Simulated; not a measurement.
# YIr2Si2, PBE: a self-consistent calculation at fixed positions

Program: an electronic-structure code (development build), plane waves with its own PAW datasets. The cell is strained, with displaced atoms. It was generated, and needn't be a real material.

## Input

Lengths are in Å, energies in eV and positions fractional. Keys for the starting density, mixing and convergence are left out.

```yaml
crystal:
  lattice:
    - [-0.007077, 3.900441, 0.001537]
    - [3.911382, -0.007077, 0.031029]
    - [1.914209, 1.944802, -4.832606]
  atoms:
    - { symbol: "Y", position: [0.026914, 0.115867, 0.975138] }
    - { symbol: Ir, position: [0.792434, 0.227198, 0.483966] }
    - { symbol: Ir, position: [0.30149, 0.768187, 0.534123] }
    - { symbol: Si, position: [0.430335, 0.422658, 0.195347] }
    - { symbol: Si, position: [0.694604, 0.608575, 0.72956] }
kpoints:
  mp_grid: { grid: [5, 5, 4], shift: [0.5, 0.5, 0.5] }
magnetization:
  spin_polarized: false
scf:
  occupations: { method: methfessel_paxton, width: 0.1181 }
  lower_state_search: "off"
hamiltonian:
  pseudopotentials: { kind: paw }
  xc: pbe
basis:
  ecutwfc: 420
```

## Result

- Free energy: -28993.3196 eV per cell, -5798.6639 eV per atom (its zero depends on the PAW datasets)
- Energy extrapolated to zero smearing: -28993.3197 eV per cell
- Valence electrons: 53
- k-points at the start of the run: 50
- Spin: not polarised

Electrons near each atom are the smooth valence density's integral over a sphere (radii in Å: Y 1.40, Ir 1.40, Si 1.40). The spheres may overlap, only waves up to 11 Å⁻¹ are summed, and the values aren't ionic charges.

| Atom | Electrons |
|---|---|
| Y 1 | 9.23 |
| Ir 2 | 16.60 |
| Ir 3 | 16.66 |
| Si 4 | 4.05 |
| Si 5 | 5.12 |

Long-wave Fourier components of the smooth valence density, as its integral over the cell times exp(-iG·r), in electrons:

| h k l | d, Å | Re | Im |
|---|---|---|---|
| 0 0 1 | 4.848 | -18.6 | 2.98 |
| 0 1 0 | 3.647 | 4.94 | -4.02 |
| 1 0 0 | 3.620 | 3.62 | 0.01 |
| 1 0 1 | 3.618 | 7.81 | -1.15 |
| 0 1 1 | 3.607 | -3.36 | -3.58 |
| 1 -1 0 | 2.767 | -11.8 | 7.62 |
| 1 1 1 | 2.757 | -11.2 | 2.12 |
| 0 1 -1 | 2.511 | 3.68 | -3.37 |
| 1 0 -1 | 2.490 | 2.43 | -1.22 |
| 1 0 2 | 2.488 | -0.40 | 2.81 |
| 0 1 2 | 2.473 | 11.3 | -2.08 |
| 0 0 2 | 2.424 | 17.4 | -0.94 |
| 1 -1 1 | 2.414 | 17.6 | -3.00 |
| 1 1 0 | 2.409 | 17.1 | -7.34 |

This state isn't known to be the ground state.
